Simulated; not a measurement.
# VAs6AgP2, r2SCAN +U: a self-consistent calculation at fixed positions

Program: an electronic-structure code (development build), plane waves with its own PAW datasets. The cell is a slab in vacuum. It was generated, and needn't be a real material.

## Input

Lengths are in Å, energies in eV and positions fractional. Keys for the starting density, mixing and convergence are left out.

```yaml
crystal:
  lattice:
    - [6.591245, 0.0, 0.0]
    - [0.997768, -5.994392, 0.0]
    - [0.0, 0.0, 21.78580568]
  atoms:
    - { symbol: V, position: [0.192731, 0.69188, 0.54571604] }
    - { symbol: As, position: [0.927353, 0.046671, 0.56189625] }
    - { symbol: As, position: [0.347508, 0.825739, 0.45983453] }
    - { symbol: Ag, position: [0.006086, 0.680073, 0.3901623] }
    - { symbol: As, position: [0.772761, 0.103362, 0.40612929] }
    - { symbol: As, position: [0.406052, 0.355348, 0.52673033] }
    - { symbol: P, position: [0.944774, 0.218748, 0.48142334] }
    - { symbol: P, position: [0.242603, 0.158313, 0.45813675] }
    - { symbol: As, position: [0.486901, 0.80666, 0.6098377] }
    - { symbol: As, position: [0.864878, 0.578588, 0.49670165] }
kpoints:
  mp_grid: { grid: [3, 3, 1], shift: [0.5, 0.0, 0.0] }
magnetization:
  spin_polarized: false
scf:
  occupations: { method: fermi_dirac, width: 0.0586 }
  lower_state_search: "off"
hamiltonian:
  pseudopotentials: { kind: paw }
  xc: r2scan
  hubbard:
    projectors: all-electron-ortho-atomic
    sites: [{ species: V, l: d, u: 4.48, j: 0.89 }]
efield:
  axis: 3
  dipole_correction: true
  amplitude: 0.192
basis:
  ecutwfc: 500
```

## Result

- Free energy: -41214.5730 eV per cell, -4121.4573 eV per atom (its zero depends on the PAW datasets)
- Energy extrapolated to zero smearing: -41214.5324 eV per cell
- Valence electrons: 132
- k-points at the start of the run: 5
- Spin: not polarised

Electrons near each atom are the smooth valence density's integral over a sphere (radii in Å: V 1.40, As 1.40, Ag 1.40, P 1.39). The spheres may overlap, only waves up to 11 Å⁻¹ are summed, and the values aren't ionic charges.

| Atom | Electrons |
|---|---|
| V 1 | 12.21 |
| As 2 | 14.20 |
| As 3 | 14.37 |
| Ag 4 | 17.90 |
| As 5 | 13.97 |
| As 6 | 14.07 |
| P 7 | 5.67 |
| P 8 | 5.28 |
| As 9 | 13.62 |
| As 10 | 14.13 |

Eigenvalues of the Hubbard occupation matrices (for one spin):

- V 1 3d: 0.15 0.18 0.22 0.61 0.67

Long-wave Fourier components of the smooth valence density, as its integral over the cell times exp(-iG·r), in electrons:

| h k l | d, Å | Re | Im |
|---|---|---|---|
| 0 0 1 | 21.786 | -118 | -4.93 |
| 0 0 2 | 10.893 | 81.7 | 6.55 |
| 0 0 3 | 7.262 | -38.2 | -3.34 |
| 1 0 0 | 6.502 | 15.5 | -4.21 |
| 1 0 1 | 6.230 | -7.18 | -9.84 |
| 1 0 -1 | 6.230 | -19.9 | 20.7 |
| 0 1 0 | 5.994 | 5.86 | 27.0 |
| 0 1 1 | 5.780 | -4.22 | -19.8 |
| 0 1 -1 | 5.780 | -3.02 | -23.7 |
| 1 0 2 | 5.583 | -1.81 | 13.2 |
| 1 0 -2 | 5.583 | 18.4 | -30.1 |
| 0 0 4 | 5.447 | 3.14 | -3.71 |
| 0 1 2 | 5.252 | -1.88 | 6.61 |
| 0 1 -2 | 5.252 | -2.90 | 10.9 |

This state isn't known to be the ground state.
